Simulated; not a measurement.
# PCa3Cu, HSE06: a self-consistent calculation at fixed positions

Program: an electronic-structure code (development build), plane waves with its own PAW datasets. The system is an isolated atom, molecule or cluster in a periodic box.

## Input

Lengths are in Å, energies in eV and positions fractional. Keys for the starting density, mixing and convergence are left out.

```yaml
crystal:
  lattice:
    - [13.11134, 0.0, 0.0]
    - [0.0, 13.555022, 0.0]
    - [0.0, 0.0, 13.392806]
  atoms:
    - { symbol: P, position: [0.620072804, 0.454126046, 0.496878069] }
    - { symbol: Ca, position: [0.603083263, 0.632508571, 0.371942553] }
    - { symbol: Cu, position: [0.379927196, 0.582159893, 0.418901231] }
    - { symbol: Ca, position: [0.464988944, 0.543001117, 0.628057447] }
    - { symbol: Ca, position: [0.45309279, 0.367491429, 0.380553847] }
kpoints:
  mp_grid: { grid: [1, 1, 1], shift: [0, 0, 0] }
magnetization:
  spin_polarized: false
scf:
  occupations: { method: gaussian, width: 0.0644 }
hamiltonian:
  pseudopotentials: { kind: paw }
  xc: hse06
basis:
  ecutwfc: 420
```

## Result

- Free energy: -12827.8444 eV per cell, -2565.5689 eV per atom (its zero depends on the PAW datasets)
- Valence electrons: 54
- k-points at the start of the run: 1
- Spin: not polarised

Electrons near each atom are the smooth valence density's integral over a sphere (radii in Å: P 1.39, Ca 1.40, Cu 1.40). The spheres may overlap, only waves up to 11 Å⁻¹ are summed, and the values aren't ionic charges.

| Atom | Electrons |
|---|---|
| P 1 | 4.19 |
| Ca 2 | 8.27 |
| Cu 3 | 18.14 |
| Ca 4 | 8.28 |
| Ca 5 | 8.28 |

Long-wave Fourier components of the smooth valence density, as its integral over the cell times exp(-iG·r), in electrons:

| h k l | d, Å | Re | Im |
|---|---|---|---|
| 0 1 0 | 13.555 | -43.1 | 10.4 |
| 0 0 1 | 13.393 | -41.7 | -15.7 |
| 1 0 0 | 13.111 | -43.0 | -8.50 |
| 0 1 1 | 9.527 | 36.6 | 2.27 |
| 0 1 -1 | 9.527 | 30.7 | -18.4 |
| 1 1 0 | 9.424 | 36.3 | 0.73 |
| 1 -1 0 | 9.424 | 32.2 | 14.9 |
| 1 0 1 | 9.369 | 30.0 | 18.5 |
| 1 0 -1 | 9.369 | 35.6 | -4.17 |
| 1 1 1 | 7.707 | -27.6 | -6.67 |
| 1 1 -1 | 7.707 | -30.8 | 4.82 |
| 1 -1 1 | 7.707 | -19.8 | -20.4 |
| 1 -1 -1 | 7.707 | -27.5 | -3.54 |
| 0 2 0 | 6.777 | 18.8 | -17.2 |

This state isn't known to be the ground state.
